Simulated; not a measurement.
# Pd4Pb2Pr4, a composed functional: a self-consistent calculation at fixed positions

Program: an electronic-structure code (development build), plane waves with its own PAW datasets. The cell is a known structure type with other elements put in, then strained and with its atoms displaced. It was generated, and needn't be a real material.

## Input

Lengths are in Å, energies in eV and positions fractional. Keys for the starting density, mixing and convergence are left out.

```yaml
crystal:
  lattice:
    - [7.591301, 0.190949, 0.05906]
    - [0.190949, 7.900107, -0.2038]
    - [0.029219, -0.100827, 3.817972]
  atoms:
    - { symbol: Pd, position: [0.367938, 0.871275, 0.010419] }
    - { symbol: Pd, position: [0.156422, 0.365671, 0.980235] }
    - { symbol: Pd, position: [0.622358, 0.133197, 0.003428] }
    - { symbol: Pd, position: [0.882189, 0.605232, 0.950649] }
    - { symbol: Pb, position: [0.022987, 0.973663, 0.023566] }
    - { symbol: Pb, position: [0.495082, 0.49244, 0.972524] }
    - { symbol: Pr, position: [0.178128, 0.681452, 0.554083] }
    - { symbol: Pr, position: [0.336254, 0.17237, 0.505097] }
    - { symbol: Pr, position: [0.833101, 0.331951, 0.465216] }
    - { symbol: Pr, position: [0.649755, 0.802584, 0.539838] }
kpoints:
  mp_grid: { grid: [3, 3, 5], shift: [0.5, 0.0, 0.0] }
magnetization:
  spin_polarized: false
scf:
  occupations: { method: fermi_dirac }
  lower_state_search: standard
hamiltonian:
  pseudopotentials: { kind: paw }
  xc: { exchange: r2scan, correlation: pbesol }
basis:
  ecutwfc: 500
```

## Result

- Free energy: -79684.5327 eV per cell, -7968.4533 eV per atom (its zero depends on the PAW datasets)
- Energy extrapolated to zero smearing: -79683.9322 eV per cell
- Valence electrons: 152
- k-points at the start of the run: 23
- Spin: not polarised

Electrons near each atom are the smooth valence density's integral over a sphere (radii in Å: Pd 1.40, Pb 1.40, Pr 1.40). The spheres may overlap, only waves up to 11 Å⁻¹ are summed, and the values aren't ionic charges.

| Atom | Electrons |
|---|---|
| Pd 1 | 17.57 |
| Pd 2 | 17.50 |
| Pd 3 | 17.41 |
| Pd 4 | 17.48 |
| Pb 5 | 12.18 |
| Pb 6 | 12.22 |
| Pr 7 | 10.56 |
| Pr 8 | 10.57 |
| Pr 9 | 10.47 |
| Pr 10 | 10.48 |

Long-wave Fourier components of the smooth valence density, as its integral over the cell times exp(-iG·r), in electrons:

| h k l | d, Å | Re | Im |
|---|---|---|---|
| 0 1 0 | 7.885 | -3.05 | 0.05 |
| 1 0 0 | 7.584 | -3.71 | -6.46 |
| 1 1 0 | 5.607 | -14.9 | -1.14 |
| 1 -1 0 | 5.334 | -16.6 | -5.81 |
| 0 2 0 | 3.942 | -1.06 | 3.47 |
| 0 0 1 | 3.814 | 43.6 | 7.93 |
| 2 0 0 | 3.792 | -0.54 | -1.05 |
| 1 2 0 | 3.572 | 24.5 | 2.96 |
| 0 1 -1 | 3.506 | 5.23 | 5.75 |
| 2 1 0 | 3.486 | -11.5 | -0.65 |
| 1 0 1 | 3.431 | -0.36 | -2.81 |
| 1 -2 0 | 3.429 | -16.7 | 0.00 |
| 1 0 -1 | 3.384 | -0.80 | -4.83 |
| 0 1 1 | 3.364 | -5.25 | -8.75 |

This state isn't known to be the ground state.
